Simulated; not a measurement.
# BiAgCs2Br6, PBE: a self-consistent calculation at fixed positions

Program: an electronic-structure code (development build), plane waves with its own PAW datasets. The cell is strained, with displaced atoms. It was generated, and needn't be a real material.

## Input

Lengths are in Å, energies in eV and positions fractional. Keys for the starting density, mixing and convergence are left out.

```yaml
crystal:
  lattice:
    - [-0.065528, 5.595452, 5.500033]
    - [5.660685, -0.097052, 5.531557]
    - [5.625089, 5.59138, -0.061456]
  atoms:
    - { symbol: Bi, position: [0.975121, 0.0031, 0.981813] }
    - { symbol: Ag, position: [0.48012, 0.495138, 0.503526] }
    - { symbol: Cs, position: [0.299769, 0.247983, 0.211508] }
    - { symbol: Cs, position: [0.736288, 0.743347, 0.78868] }
    - { symbol: Br, position: [0.279352, 0.723738, 0.263505] }
    - { symbol: Br, position: [0.264301, 0.7599, 0.739966] }
    - { symbol: Br, position: [0.699434, 0.275307, 0.747668] }
    - { symbol: Br, position: [0.737997, 0.249056, 0.259308] }
    - { symbol: Br, position: [0.240328, 0.25012, 0.754445] }
    - { symbol: Br, position: [0.747461, 0.749554, 0.273073] }
kpoints:
  mp_grid: { grid: [3, 3, 3], shift: [0.5, 0.0, 0.5] }
magnetization:
  spin_polarized: false
scf:
  occupations: { method: fermi_dirac }
  lower_state_search: "off"
hamiltonian:
  pseudopotentials: { kind: paw }
  xc: pbe
basis:
  ecutwfc: 420
```

## Result

- Free energy: -48038.4767 eV per cell, -4803.8477 eV per atom (its zero depends on the PAW datasets)
- Energy extrapolated to zero smearing: -48038.4763 eV per cell
- Valence electrons: 94
- k-points at the start of the run: 14
- Spin: not polarised

Electrons near each atom are the smooth valence density's integral over a sphere (radii in Å: Bi 1.40, Ag 1.40, Cs 1.40, Br 1.40). The spheres may overlap, only waves up to 11 Å⁻¹ are summed, and the values aren't ionic charges.

| Atom | Electrons |
|---|---|
| Bi 1 | 12.60 |
| Ag 2 | 18.03 |
| Cs 3 | 6.68 |
| Cs 4 | 6.68 |
| Br 5 | 6.12 |
| Br 6 | 6.08 |
| Br 7 | 6.10 |
| Br 8 | 6.07 |
| Br 9 | 6.10 |
| Br 10 | 6.09 |

Long-wave Fourier components of the smooth valence density, as its integral over the cell times exp(-iG·r), in electrons:

| h k l | d, Å | Re | Im |
|---|---|---|---|
| 0 1 0 | 6.553 | -6.30 | -0.81 |
| 1 0 0 | 6.503 | -10.9 | -0.12 |
| 0 0 1 | 6.499 | -3.38 | 1.78 |
| 1 1 1 | 6.404 | -5.25 | 0.59 |
| 0 1 1 | 5.675 | 27.2 | -0.07 |
| 1 0 1 | 5.641 | 27.1 | 5.43 |
| 1 1 0 | 5.546 | 26.8 | 5.17 |
| 1 -1 0 | 4.037 | 25.8 | 1.51 |
| 0 1 -1 | 3.988 | 25.1 | -1.65 |
| 1 0 -1 | 3.977 | 24.1 | 1.49 |
| 1 1 2 | 3.965 | 24.2 | 3.59 |
| 1 2 1 | 3.955 | 24.9 | 5.36 |
| 2 1 1 | 3.922 | 24.2 | 4.85 |
| 0 2 1 | 3.430 | -8.15 | 0.07 |

This state isn't known to be the ground state.
